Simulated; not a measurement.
# TiCs2Cl6, PBE: a self-consistent calculation at fixed positions

Program: an electronic-structure code (development build), plane waves with its own PAW datasets. The cell is strained, with displaced atoms. It was generated, and needn't be a real material.

## Input

Lengths are in Å, energies in eV and positions fractional. Keys for the starting density, mixing and convergence are left out.

```yaml
crystal:
  lattice:
    - [-0.010971, 5.053108, 5.03838]
    - [5.073534, -0.010139, 5.037547]
    - [5.082377, 5.061118, -0.018981]
  atoms:
    - { symbol: Ti, position: [0.017073, 0.978949, 0.994092] }
    - { symbol: Cs, position: [0.25387, 0.251108, 0.256255] }
    - { symbol: Cs, position: [0.75979, 0.743739, 0.726197] }
    - { symbol: Cl, position: [0.780693, 0.20757, 0.217843] }
    - { symbol: Cl, position: [0.216509, 0.748069, 0.239183] }
    - { symbol: Cl, position: [0.199237, 0.756072, 0.795957] }
    - { symbol: Cl, position: [0.768287, 0.241808, 0.753945] }
    - { symbol: Cl, position: [0.22362, 0.243937, 0.76837] }
    - { symbol: Cl, position: [0.780623, 0.777683, 0.218287] }
kpoints:
  mp_grid: { grid: [3, 3, 3], shift: [0.0, 0.5, 0.5] }
magnetization:
  spin_polarized: false
scf:
  occupations: { method: fermi_dirac }
  lower_state_search: "off"
hamiltonian:
  pseudopotentials: { kind: paw }
  xc: pbe
basis:
  ecutwfc: 420
```

## Result

- Free energy: -20334.1372 eV per cell, -2259.3486 eV per atom (its zero depends on the PAW datasets)
- Energy extrapolated to zero smearing: -20334.1372 eV per cell
- Valence electrons: 72
- k-points at the start of the run: 14
- Spin: not polarised

Electrons near each atom are the smooth valence density's integral over a sphere (radii in Å: Ti 1.40, Cs 1.40, Cl 1.28). The spheres may overlap, only waves up to 11 Å⁻¹ are summed, and the values aren't ionic charges.

| Atom | Electrons |
|---|---|
| Ti 1 | 11.40 |
| Cs 2 | 6.70 |
| Cs 3 | 6.70 |
| Cl 4 | 6.27 |
| Cl 5 | 6.28 |
| Cl 6 | 6.32 |
| Cl 7 | 6.22 |
| Cl 8 | 6.23 |
| Cl 9 | 6.30 |

Long-wave Fourier components of the smooth valence density, as the integral over the cell of the density times exp(-iG·r), in electrons:

| h k l | d, Å | Re | Im |
|---|---|---|---|
| 0 0 1 | 5.862 | 14.1 | 0.29 |
| 1 0 0 | 5.849 | 17.2 | -0.71 |
| 0 1 0 | 5.848 | 12.9 | 1.28 |
| 1 1 1 | 5.832 | 16.7 | 1.02 |
| 0 1 1 | 5.083 | 9.89 | 0.37 |
| 1 0 1 | 5.062 | 9.20 | -1.05 |
| 1 1 0 | 5.047 | 9.09 | 4.23 |
| 1 0 -1 | 3.589 | 8.92 | -2.07 |
| 1 -1 0 | 3.588 | 8.08 | -1.67 |
| 1 1 2 | 3.586 | 8.25 | -0.28 |
| 0 1 -1 | 3.581 | 7.58 | 2.68 |
| 1 2 1 | 3.575 | 7.97 | 1.94 |
| 2 1 1 | 3.568 | 8.24 | 0.43 |
| 0 1 2 | 3.066 | 6.05 | 1.63 |

This state isn't known to be the ground state.
